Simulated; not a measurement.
# Sb6Ca3Cd6, PBE: a self-consistent calculation at fixed positions

Program: an electronic-structure code (development build), plane waves with its own PAW datasets. The cell is a slab in vacuum. It was generated, and needn't be a real material.

## Input

Lengths are in Å, energies in eV and positions fractional. Keys for the starting density, mixing and convergence are left out.

```yaml
crystal:
  lattice:
    - [7.471115, 0.0, 0.0]
    - [0.024428, -4.422494, 0.0]
    - [0.0, 0.0, 19.182103]
  atoms:
    - { symbol: Sb, position: [0.24947, 0.092211, 0.167788] }
    - { symbol: Sb, position: [0.25399, 0.630565, 0.373416] }
    - { symbol: Sb, position: [0.266359, 0.132542, 0.565538] }
    - { symbol: Sb, position: [0.740637, 0.608679, 0.103811] }
    - { symbol: Sb, position: [0.754686, 0.093688, 0.301111] }
    - { symbol: Sb, position: [0.745519, 0.596833, 0.49961] }
    - { symbol: Ca, position: [0.003446, 0.067029, 0.030948] }
    - { symbol: Ca, position: [0.987622, 0.57839, 0.230739] }
    - { symbol: Ca, position: [0.998528, 0.089743, 0.431618] }
    - { symbol: Cd, position: [0.623275, 0.083371, 0.163054] }
    - { symbol: Cd, position: [0.642515, 0.597567, 0.363086] }
    - { symbol: Cd, position: [0.624645, 0.10477, 0.56661] }
    - { symbol: Cd, position: [0.369614, 0.562181, 0.101185] }
    - { symbol: Cd, position: [0.377339, 0.109721, 0.30156] }
    - { symbol: Cd, position: [0.383344, 0.577485, 0.499278] }
kpoints:
  mp_grid: { grid: [3, 4, 1], shift: [0.0, 0.0, 0.0] }
magnetization:
  spin_polarized: false
scf:
  occupations: { method: fermi_dirac }
  lower_state_search: "off"
hamiltonian:
  pseudopotentials: { kind: paw }
  xc: pbe
basis:
  ecutwfc: 420
```

## Result

- Free energy: -93885.0481 eV per cell, -6259.0032 eV per atom (its zero depends on the PAW datasets)
- Energy extrapolated to zero smearing: -93884.9700 eV per cell
- Valence electrons: 240
- k-points at the start of the run: 7
- Spin: not polarised

Electrons near each atom are the smooth valence density's integral over a sphere (radii in Å: Sb 1.40, Ca 1.40, Cd 1.40). The spheres may overlap, only waves up to 11 Å⁻¹ are summed, and the values aren't ionic charges.

| Atom | Electrons |
|---|---|
| Sb 1 | 13.35 |
| Sb 2 | 13.34 |
| Sb 3 | 13.22 |
| Sb 4 | 13.35 |
| Sb 5 | 13.39 |
| Sb 6 | 13.33 |
| Ca 7 | 8.32 |
| Ca 8 | 8.46 |
| Ca 9 | 8.47 |
| Cd 10 | 18.95 |
| Cd 11 | 18.94 |
| Cd 12 | 18.83 |
| Cd 13 | 18.84 |
| Cd 14 | 18.87 |
| Cd 15 | 19.04 |

Long-wave Fourier components of the smooth valence density, as its integral over the cell times exp(-iG·r), in electrons:

| h k l | d, Å | Re | Im |
|---|---|---|---|
| 0 0 1 | 19.182 | -53.3 | -111 |
| 0 0 2 | 9.591 | 24.8 | -31.2 |
| 1 0 0 | 7.471 | -54.0 | 2.15 |
| 1 0 1 | 6.962 | 25.0 | 19.4 |
| 1 0 -1 | 6.962 | 20.7 | -21.5 |
| 0 0 3 | 6.394 | -30.9 | -6.96 |
| 1 0 2 | 5.894 | -5.67 | 14.1 |
| 1 0 -2 | 5.894 | -3.37 | -17.8 |
| 1 0 3 | 4.858 | 14.0 | -3.91 |
| 1 0 -3 | 4.858 | 17.2 | 6.73 |
| 0 0 4 | 4.795 | -22.6 | -47.1 |
| 0 1 0 | 4.423 | 3.53 | -7.45 |
| 0 1 1 | 4.309 | 6.42 | 0.10 |
| 0 1 -1 | 4.309 | 3.32 | 1.02 |

This state isn't known to be the ground state.
